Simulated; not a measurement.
# S6Cu2, a composed functional: a self-consistent calculation at fixed positions

Program: an electronic-structure code (development build), plane waves with its own PAW datasets. The cell is a known structure type with other elements put in, at an estimated volume. It was generated, and needn't be a real material.

## Input

Lengths are in Å, energies in eV and positions fractional. Keys for the starting density, mixing and convergence are left out.

```yaml
crystal:
  lattice:
    - [5.0725505, 0.0, 0.0]
    - [0.0, 3.53484566, 0.0]
    - [-1.15653211, 0.0, 8.78474692]
  atoms:
    - { symbol: S, position: [0.888, 0.75, 0.169] }
    - { symbol: S, position: [0.112, 0.25, 0.831] }
    - { symbol: S, position: [0.455, 0.75, 0.175] }
    - { symbol: S, position: [0.545, 0.25, 0.825] }
    - { symbol: Cu, position: [0.715, 0.25, 0.343] }
    - { symbol: Cu, position: [0.285, 0.75, 0.657] }
    - { symbol: S, position: [0.764, 0.75, 0.553] }
    - { symbol: S, position: [0.236, 0.25, 0.447] }
kpoints:
  mp_grid: { grid: [4, 5, 2], shift: [0.5, 0.0, 0.0] }
magnetization:
  spin_polarized: false
scf:
  occupations: { method: fermi_dirac }
  lower_state_search: "off"
hamiltonian:
  pseudopotentials: { kind: paw }
  xc: { exchange: { slater: 0.82, b88: 0.18 }, correlation: pbe }
basis:
  ecutwfc: 420
```

## Result

- Free energy: -18257.4172 eV per cell, -2282.1772 eV per atom (its zero depends on the PAW datasets)
- Energy extrapolated to zero smearing: -18257.2577 eV per cell
- Valence electrons: 74
- k-points at the start of the run: 12
- Spin: not polarised

Electrons near each atom are the smooth valence density's integral over a sphere (radii in Å: S 1.32, Cu 1.40). The spheres may overlap, only waves up to 11 Å⁻¹ are summed, and the values aren't ionic charges.

| Atom | Electrons |
|---|---|
| S 1 | 5.04 |
| S 2 | 5.04 |
| S 3 | 5.06 |
| S 4 | 5.06 |
| Cu 5 | 18.36 |
| Cu 6 | 18.36 |
| S 7 | 4.94 |
| S 8 | 4.94 |

Long-wave Fourier components of the smooth valence density, as its integral over the cell times exp(-iG·r), in electrons:

| h k l | d, Å | Re | Im |
|---|---|---|---|
| 0 0 1 | 8.785 | -20.2 | 0.00 |
| 1 0 0 | 5.029 | -8.38 | 0.00 |
| 1 0 -1 | 4.633 | -24.3 | 0.00 |
| 0 0 2 | 4.392 | -15.4 | 0.00 |
| 1 0 1 | 4.138 | 29.1 | 0.00 |
| 1 0 -2 | 3.546 | 25.8 | 0.00 |
| 0 1 1 | 3.279 | -16.9 | 0.00 |
| 0 1 -1 | 3.279 | 16.9 | 0.00 |
| 1 0 2 | 3.113 | -17.6 | 0.00 |
| 0 0 3 | 2.928 | 16.4 | 0.00 |
| 1 1 0 | 2.892 | 21.3 | 0.00 |
| 1 -1 0 | 2.892 | -21.3 | 0.00 |
| 1 1 -1 | 2.810 | -15.9 | 0.00 |
| 1 -1 -1 | 2.810 | 15.9 | 0.00 |

This state isn't known to be the ground state.
